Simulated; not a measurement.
# O6Ca4K2B2, PBE: a self-consistent calculation at fixed positions

Program: an electronic-structure code (development build), plane waves with its own PAW datasets. The cell is a known structure type with other elements put in, at an estimated volume. It was generated, and needn't be a real material.

## Input

Lengths are in Å, energies in eV and positions fractional. Keys for the starting density, mixing and convergence are left out.

```yaml
crystal:
  lattice:
    - [6.161842, 0.0, 0.0]
    - [0.0, 5.715953, 0.0]
    - [0.0, 0.0, 5.681262]
  atoms:
    - { symbol: O, position: [0.25, 0.75, 0.0428] }
    - { symbol: O, position: [0.75, 0.25, 0.9572] }
    - { symbol: Ca, position: [0.48, 0.75, 0.371] }
    - { symbol: Ca, position: [0.02, 0.75, 0.371] }
    - { symbol: Ca, position: [0.98, 0.25, 0.629] }
    - { symbol: Ca, position: [0.52, 0.25, 0.629] }
    - { symbol: O, position: [0.25, 0.9623, 0.652] }
    - { symbol: O, position: [0.25, 0.5377, 0.652] }
    - { symbol: O, position: [0.75, 0.0377, 0.348] }
    - { symbol: O, position: [0.75, 0.4623, 0.348] }
    - { symbol: K, position: [0.75, 0.75, 0.9177] }
    - { symbol: K, position: [0.25, 0.25, 0.0823] }
    - { symbol: B, position: [0.25, 0.75, 0.7948] }
    - { symbol: B, position: [0.75, 0.25, 0.2052] }
kpoints:
  mp_grid: { grid: [3, 3, 3], shift: [0.5, 0.0, 0.0] }
magnetization:
  spin_polarized: false
scf:
  occupations: { method: fermi_dirac }
  lower_state_search: "off"
hamiltonian:
  pseudopotentials: { kind: paw }
  xc: pbe
basis:
  ecutwfc: 420
```

## Result

- Free energy: -14068.9367 eV per cell, -1004.9240 eV per atom (its zero depends on the PAW datasets)
- Energy extrapolated to zero smearing: -14068.8719 eV per cell
- Valence electrons: 100
- k-points at the start of the run: 8
- Spin: not polarised

Electrons near each atom are the smooth valence density's integral over a sphere (radii in Å: O 0.95, Ca 1.40, K 1.40, B 1.15). The spheres may overlap, only waves up to 11 Å⁻¹ are summed, and the values aren't ionic charges.

| Atom | Electrons |
|---|---|
| O 1 | 5.82 |
| O 2 | 5.82 |
| Ca 3 | 8.72 |
| Ca 4 | 8.72 |
| Ca 5 | 8.72 |
| Ca 6 | 8.72 |
| O 7 | 5.82 |
| O 8 | 5.82 |
| O 9 | 5.82 |
| O 10 | 5.82 |
| K 11 | 7.95 |
| K 12 | 7.95 |
| B 13 | 4.63 |
| B 14 | 4.63 |

Long-wave Fourier components of the smooth valence density, as its integral over the cell times exp(-iG·r), in electrons:

| h k l | d, Å | Re | Im |
|---|---|---|---|
| 0 0 1 | 5.681 | -10.7 | 0.00 |
| 1 1 0 | 4.191 | 9.68 | 0.00 |
| 1 -1 0 | 4.191 | -9.68 | 0.00 |
| 1 0 1 | 4.177 | 8.70 | 0.00 |
| 1 0 -1 | 4.177 | -8.70 | 0.00 |
| 0 1 1 | 4.029 | 9.22 | 0.00 |
| 0 1 -1 | 4.029 | -9.22 | 0.00 |
| 1 1 1 | 3.372 | -4.16 | 0.00 |
| 1 1 -1 | 3.372 | -4.16 | 0.00 |
| 1 -1 1 | 3.372 | 4.16 | 0.00 |
| 1 -1 -1 | 3.372 | 4.16 | 0.00 |
| 2 0 0 | 3.081 | -17.9 | 0.00 |
| 0 2 0 | 2.858 | -26.7 | 0.00 |
| 0 0 2 | 2.841 | 3.69 | 0.00 |

This state isn't known to be the ground state.
